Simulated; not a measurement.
# Sm2Ni4Al4, PBE: a self-consistent calculation at fixed positions

Program: an electronic-structure code (development build), plane waves with its own PAW datasets. The cell is a known structure type with other elements put in, at an estimated volume. It was generated, and needn't be a real material.

## Input

Lengths are in Å, energies in eV and positions fractional. Keys for the starting density, mixing and convergence are left out.

```yaml
crystal:
  lattice:
    - [4.23262796, 0.0, 0.0]
    - [0.0, 4.23262796, 0.0]
    - [0.0, 0.0, 9.50112975]
  atoms:
    - { symbol: Sm, position: [0.25, 0.25, 0.7456], spin: 5.0 }
    - { symbol: Sm, position: [0.75, 0.75, 0.2544], spin: 5.0 }
    - { symbol: Ni, position: [0.25, 0.25, 0.12823], spin: 2.0 }
    - { symbol: Ni, position: [0.75, 0.75, 0.87177], spin: 2.0 }
    - { symbol: Ni, position: [0.75, 0.25, 0.5], spin: 2.0 }
    - { symbol: Ni, position: [0.25, 0.75, 0.5], spin: 2.0 }
    - { symbol: Al, position: [0.25, 0.25, 0.379] }
    - { symbol: Al, position: [0.75, 0.75, 0.621] }
    - { symbol: Al, position: [0.75, 0.25, 0.0] }
    - { symbol: Al, position: [0.25, 0.75, 0.0] }
kpoints:
  mp_grid: { grid: [4, 4, 2], shift: [0.5, 0.5, 0.0] }
magnetization:
  spin_polarized: true
scf:
  occupations: { method: cold, width: 0.1413 }
hamiltonian:
  pseudopotentials: { kind: paw }
  xc: pbe
basis:
  ecutwfc: 420
```

## Result

- Free energy: -42002.6617 eV per cell, -4200.2662 eV per atom (its zero depends on the PAW datasets)
- Energy extrapolated to zero smearing: -42002.6456 eV per cell
- Valence electrons: 116
- k-points at the start of the run: 16 (the crystal's symmetry wasn't imposed)
- Spin: collinear
- Total spin moment of the cell: about 11.9 μB

Electrons near each atom are the smooth valence density's integral over a sphere (radii in Å: Sm 1.40, Ni 1.38, Al 1.40). The spheres may overlap, only waves up to 11 Å⁻¹ are summed, and the values aren't ionic charges. The spin moments are the program's own, from other spheres that don't overlap.

| Atom | Electrons | Spin moment, μB |
|---|---|---|
| Sm 1 | 13.75 | 5.54 |
| Sm 2 | 13.75 | 5.54 |
| Ni 3 | 17.88 | 0.00 |
| Ni 4 | 17.88 | 0.00 |
| Ni 5 | 17.78 | -0.01 |
| Ni 6 | 17.78 | -0.01 |
| Al 7 | 2.45 | 0.01 |
| Al 8 | 2.45 | 0.01 |
| Al 9 | 2.34 | 0.02 |
| Al 10 | 2.34 | 0.02 |

Long-wave Fourier components of the smooth valence density, as its integral over the cell times exp(-iG·r), in electrons:

| h k l | d, Å | Re | Im |
|---|---|---|---|
| 0 0 1 | 9.501 | -10.1 | 0.00 |
| 0 0 2 | 4.751 | 9.85 | 0.00 |
| 0 1 1 | 3.866 | -1.97 | -0.01 |
| 0 1 -1 | 3.866 | 1.98 | 0.01 |
| 1 0 1 | 3.866 | -1.98 | -0.01 |
| 1 0 -1 | 3.866 | 1.97 | 0.01 |
| 0 0 3 | 3.167 | -45.4 | 0.00 |
| 0 1 2 | 3.160 | -27.7 | 0.00 |
| 0 1 -2 | 3.160 | 27.7 | 0.00 |
| 1 0 2 | 3.160 | -27.7 | 0.00 |
| 1 0 -2 | 3.160 | 27.7 | 0.00 |
| 1 1 0 | 2.993 | -17.4 | 0.01 |
| 1 -1 0 | 2.993 | 17.4 | 0.00 |
| 1 1 1 | 2.855 | -43.1 | 0.00 |

This state isn't known to be the ground state. An open f shell has many self-consistent states, and a run often ends in a higher one.
